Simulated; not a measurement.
# Ba2Sb2Li2, r2SCAN: a self-consistent calculation at fixed positions

Program: an electronic-structure code (development build), plane waves with its own PAW datasets. The cell is strained, with displaced atoms. It was generated, and needn't be a real material.

## Input

Lengths are in Å, energies in eV and positions fractional. Keys for the starting density, mixing and convergence are left out.

```yaml
crystal:
  lattice:
    - [4.775075, -0.101138, 0.02241]
    - [-2.475126, 4.297795, 0.104963]
    - [0.041241, 0.246852, 8.81837]
  atoms:
    - { symbol: Ba, position: [0.007153, 0.992643, 2.7e-05] }
    - { symbol: Ba, position: [0.992727, 0.994527, 0.500729] }
    - { symbol: Sb, position: [0.673997, 0.333509, 0.248896] }
    - { symbol: Sb, position: [0.339399, 0.682998, 0.751218] }
    - { symbol: Li, position: [0.323094, 0.664614, 0.251875] }
    - { symbol: Li, position: [0.668721, 0.340186, 0.753198] }
kpoints:
  mp_grid: { grid: [5, 4, 2], shift: [0.5, 0.0, 0.5] }
magnetization:
  spin_polarized: false
scf:
  occupations: { method: fermi_dirac }
  lower_state_search: "off"
hamiltonian:
  pseudopotentials: { kind: paw }
  xc: r2scan
basis:
  ecutwfc: 500
```

## Result

- Free energy: -25344.0911 eV per cell, -4224.0152 eV per atom (its zero depends on the PAW datasets)
- Energy extrapolated to zero smearing: -25344.0908 eV per cell
- Valence electrons: 56
- k-points at the start of the run: 20
- Spin: not polarised

Electrons near each atom are the smooth valence density's integral over a sphere (radii in Å: Ba 1.40, Sb 1.40, Li 1.40). The spheres may overlap, only waves up to 11 Å⁻¹ are summed, and the values aren't ionic charges.

| Atom | Electrons |
|---|---|
| Ba 1 | 7.37 |
| Ba 2 | 7.37 |
| Sb 3 | 13.26 |
| Sb 4 | 13.27 |
| Li 5 | 2.69 |
| Li 6 | 2.68 |

Long-wave Fourier components of the smooth valence density, as the integral over the cell of the density times exp(-iG·r), in electrons:

| h k l | d, Å | Re | Im |
|---|---|---|---|
| 0 0 1 | 8.808 | 0.23 | 0.04 |
| 0 0 2 | 4.404 | -16.3 | 0.10 |
| 0 1 0 | 4.239 | -1.66 | 1.02 |
| 1 -1 0 | 4.236 | -3.72 | -0.65 |
| 1 0 0 | 4.085 | -2.46 | 0.42 |
| 0 1 1 | 3.906 | -16.0 | 0.99 |
| 1 -1 -1 | 3.844 | 14.4 | -0.55 |
| 1 -1 1 | 3.791 | -14.5 | -0.56 |
| 1 0 1 | 3.759 | 14.7 | -1.23 |
| 0 1 -1 | 3.740 | 15.2 | -0.94 |
| 1 0 -1 | 3.656 | -14.5 | 0.47 |
| 0 1 2 | 3.143 | 17.6 | -0.27 |
| 1 -1 -2 | 3.080 | 19.2 | 0.00 |
| 1 0 2 | 3.051 | 17.9 | -0.43 |

This state isn't known to be the ground state.
